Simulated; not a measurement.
# As2CaCd2, r2SCAN: a self-consistent calculation at fixed positions

Program: an electronic-structure code (development build), plane waves with its own PAW datasets. The cell is a known structure type with other elements put in, at an estimated volume. It was generated, and needn't be a real material.

## Input

Lengths are in Å, energies in eV and positions fractional. Keys for the starting density, mixing and convergence are left out.

```yaml
crystal:
  lattice:
    - [4.380186, 0.0, 0.0]
    - [-2.190093, 3.793355, 0.0]
    - [0.0, 0.0, 7.377488]
  atoms:
    - { symbol: As, position: [0.3333, 0.6667, 0.2583] }
    - { symbol: As, position: [0.6667, 0.3333, 0.7417] }
    - { symbol: Ca, position: [0.0, 0.0, 0.0] }
    - { symbol: Cd, position: [0.3333, 0.6667, 0.6303] }
    - { symbol: Cd, position: [0.6667, 0.3333, 0.3697] }
kpoints:
  mp_grid: { grid: [5, 5, 3], shift: [0.0, 0.0, 0.0] }
magnetization:
  spin_polarized: false
scf:
  occupations: { method: fermi_dirac }
  lower_state_search: "off"
hamiltonian:
  pseudopotentials: { kind: paw }
  xc: r2scan
basis:
  ecutwfc: 500
```

## Result

- Free energy: -28090.7283 eV per cell, -5618.1457 eV per atom (its zero depends on the PAW datasets)
- Energy extrapolated to zero smearing: -28090.7276 eV per cell
- Valence electrons: 80
- k-points at the start of the run: 24
- Spin: not polarised

Electrons near each atom are the smooth valence density's integral over a sphere (radii in Å: As 1.40, Ca 1.40, Cd 1.40). The spheres may overlap, only waves up to 11 Å⁻¹ are summed, and the values aren't ionic charges.

| Atom | Electrons |
|---|---|
| As 1 | 14.22 |
| As 2 | 14.22 |
| Ca 3 | 8.33 |
| Cd 4 | 18.80 |
| Cd 5 | 18.80 |

Long-wave Fourier components of the smooth valence density, as its integral over the cell times exp(-iG·r), in electrons:

| h k l | d, Å | Re | Im |
|---|---|---|---|
| 0 0 1 | 7.378 | -18.0 | 0.00 |
| 0 1 0 | 3.793 | -20.4 | 0.00 |
| 1 0 0 | 3.793 | -20.4 | 0.00 |
| 1 -1 0 | 3.793 | -20.4 | 0.00 |
| 0 0 2 | 3.689 | -18.3 | 0.00 |
| 0 1 1 | 3.373 | 17.1 | 0.00 |
| 0 1 -1 | 3.373 | 15.9 | 0.00 |
| 1 0 1 | 3.373 | 15.9 | 0.00 |
| 1 0 -1 | 3.373 | 17.1 | 0.00 |
| 1 -1 1 | 3.373 | 17.1 | 0.00 |
| 1 -1 -1 | 3.373 | 15.9 | 0.00 |
| 0 1 2 | 2.644 | 34.5 | 0.00 |
| 0 1 -2 | 2.644 | -4.61 | 0.00 |
| 1 0 2 | 2.644 | -4.61 | 0.00 |

This state isn't known to be the ground state.
